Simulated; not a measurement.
# Cd2Cr4S8, a composed functional: a self-consistent calculation at fixed positions

Program: an electronic-structure code (development build), plane waves with its own PAW datasets. The cell is a known structure type with other elements put in, at an estimated volume. It was generated, and needn't be a real material.

## Input

Lengths are in Å, energies in eV and positions fractional. Keys for the starting density, mixing and convergence are left out.

```yaml
crystal:
  lattice:
    - [0.0, 5.210304, 5.210304]
    - [5.210304, 0.0, 5.210304]
    - [5.210304, 5.210304, 0.0]
  atoms:
    - { symbol: Cd, position: [0.0, 0.0, 0.0] }
    - { symbol: Cd, position: [0.25, 0.25, 0.25] }
    - { symbol: Cr, position: [0.625, 0.625, 0.625] }
    - { symbol: Cr, position: [0.125, 0.625, 0.625] }
    - { symbol: Cr, position: [0.625, 0.625, 0.125] }
    - { symbol: Cr, position: [0.625, 0.125, 0.625] }
    - { symbol: S, position: [0.3894, 0.3894, 0.3894] }
    - { symbol: S, position: [0.4182, 0.8606, 0.8606] }
    - { symbol: S, position: [0.3894, 0.3894, 0.8318] }
    - { symbol: S, position: [0.8606, 0.4182, 0.8606] }
    - { symbol: S, position: [0.8318, 0.3894, 0.3894] }
    - { symbol: S, position: [0.8606, 0.8606, 0.8606] }
    - { symbol: S, position: [0.3894, 0.8318, 0.3894] }
    - { symbol: S, position: [0.8606, 0.8606, 0.4182] }
kpoints:
  mp_grid: { grid: [3, 3, 3], shift: [0.0, 0.0, 0.0] }
magnetization:
  spin_polarized: false
scf:
  occupations: { method: fermi_dirac }
  lower_state_search: "off"
hamiltonian:
  pseudopotentials: { kind: paw }
  xc:
    exchange: { pbe: { weight: 1.0, kappa: 0.576, mu: 0.1779 } }
    correlation: lda
basis:
  ecutwfc: 420
```

## Result

- Free energy: -37365.3890 eV per cell, -2668.9564 eV per atom (its zero depends on the PAW datasets)
- Energy extrapolated to zero smearing: -37364.8769 eV per cell
- Valence electrons: 144
- k-points at the start of the run: 4
- Spin: not polarised

Electrons near each atom are the smooth valence density's integral over a sphere (radii in Å: Cd 1.40, Cr 1.40, S 1.32). The spheres may overlap, only waves up to 11 Å⁻¹ are summed, and the values aren't ionic charges.

| Atom | Electrons |
|---|---|
| Cd 1 | 18.81 |
| Cd 2 | 18.81 |
| Cr 3 | 13.25 |
| Cr 4 | 13.25 |
| Cr 5 | 13.25 |
| Cr 6 | 13.25 |
| S 7 | 5.39 |
| S 8 | 5.39 |
| S 9 | 5.39 |
| S 10 | 5.39 |
| S 11 | 5.39 |
| S 12 | 5.39 |
| S 13 | 5.39 |
| S 14 | 5.39 |

Long-wave Fourier components of the smooth valence density, as its integral over the cell times exp(-iG·r), in electrons:

| h k l | d, Å | Re | Im |
|---|---|---|---|
| 0 0 1 | 6.016 | -3.51 | 3.51 |
| 0 1 0 | 6.016 | -3.51 | 3.51 |
| 1 0 0 | 6.016 | -3.51 | 3.51 |
| 1 1 1 | 6.016 | -3.51 | -3.51 |
| 1 2 1 | 3.684 | 31.0 | 0.00 |
| 2 1 1 | 3.684 | 31.0 | 0.00 |
| 0 1 -1 | 3.684 | 31.0 | 0.00 |
| 1 0 -1 | 3.684 | 31.0 | 0.00 |
| 1 1 2 | 3.684 | 31.0 | 0.00 |
| 1 -1 0 | 3.684 | 31.0 | 0.00 |
| 1 2 2 | 3.142 | 26.7 | -26.7 |
| 2 1 2 | 3.142 | 26.7 | -26.7 |
| 0 2 1 | 3.142 | 26.7 | 26.7 |
| 1 2 0 | 3.142 | 26.7 | 26.7 |

This state isn't known to be the ground state.
